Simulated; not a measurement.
# Be4Se4Br4, PBE with spin-orbit coupling: a self-consistent calculation at fixed positions

Program: an electronic-structure code (development build), plane waves with its own PAW datasets. The cell is a known structure type with other elements put in, then strained and with its atoms displaced. It was generated, and needn't be a real material.

## Input

Lengths are in Å, energies in eV and positions fractional. Keys for the starting density, mixing and convergence are left out.

```yaml
crystal:
  lattice:
    - [7.426769, -0.054002, 0.03338]
    - [-0.065314, 9.117407, 0.016684]
    - [0.01669, 0.006897, 3.717469]
  atoms:
    - { symbol: Be, position: [0.132166, 0.130742, 0.250394] }
    - { symbol: Be, position: [0.866286, 0.872326, 0.766874] }
    - { symbol: Be, position: [0.636894, 0.36505, 0.255622] }
    - { symbol: Be, position: [0.359795, 0.632498, 0.755288] }
    - { symbol: Se, position: [0.803783, 0.039496, 0.250502] }
    - { symbol: Se, position: [0.191678, 0.959642, 0.748674] }
    - { symbol: Se, position: [0.301267, 0.456246, 0.241465] }
    - { symbol: Se, position: [0.697134, 0.542545, 0.742377] }
    - { symbol: Br, position: [0.477178, 0.819263, 0.262448] }
    - { symbol: Br, position: [0.514081, 0.180469, 0.764154] }
    - { symbol: Br, position: [0.979212, 0.680025, 0.250474] }
    - { symbol: Br, position: [0.020111, 0.318853, 0.75526] }
kpoints:
  mp_grid: { grid: [3, 2, 5], shift: [0.0, 0.5, 0.5] }
magnetization:
  noncollinear: true
  spin_orbit: true
scf:
  occupations: { method: fermi_dirac }
hamiltonian:
  pseudopotentials: { kind: paw_fr }
  xc: pbe
basis:
  ecutwfc: 420
```

## Result

- Free energy: -33381.1557 eV per cell, -2781.7630 eV per atom (its zero depends on the PAW datasets)
- Energy extrapolated to zero smearing: -33381.0059 eV per cell
- Valence electrons: 100
- k-points at the start of the run: 15
- Spin: spinor wavefunctions, with every site's spin moment under 0.01 μB

Electrons near each atom are the smooth valence density's integral over a sphere (radii in Å: Be 1.31, Se 1.40, Br 1.40). The spheres may overlap, only waves up to 11 Å⁻¹ are summed, and the values aren't ionic charges.

| Atom | Electrons |
|---|---|
| Be 1 | 1.37 |
| Be 2 | 1.39 |
| Be 3 | 1.32 |
| Be 4 | 1.33 |
| Se 5 | 14.87 |
| Se 6 | 14.86 |
| Se 7 | 14.84 |
| Se 8 | 14.83 |
| Br 9 | 6.01 |
| Br 10 | 6.01 |
| Br 11 | 5.99 |
| Br 12 | 6.00 |

Long-wave Fourier components of the smooth valence density, as its integral over the cell times exp(-iG·r), in electrons:

| h k l | d, Å | Re | Im |
|---|---|---|---|
| 0 1 0 | 9.117 | 0.24 | -0.08 |
| 1 0 0 | 7.426 | 0.77 | -0.21 |
| 1 -1 0 | 5.799 | 12.1 | -0.06 |
| 1 1 0 | 5.717 | 10.9 | 0.21 |
| 0 2 0 | 4.558 | 33.7 | 0.24 |
| 1 -2 0 | 3.910 | -21.9 | 0.19 |
| 1 2 0 | 3.860 | 23.4 | 0.56 |
| 0 0 1 | 3.717 | 0.17 | -0.01 |
| 2 0 0 | 3.713 | -23.0 | -0.28 |
| 2 -1 0 | 3.456 | -2.09 | -0.20 |
| 0 1 1 | 3.447 | -0.93 | -0.93 |
| 0 1 -1 | 3.438 | 0.59 | -0.90 |
| 2 1 0 | 3.421 | 3.52 | -0.10 |
| 1 0 1 | 3.336 | 0.00 | -0.81 |

This state isn't known to be the ground state.
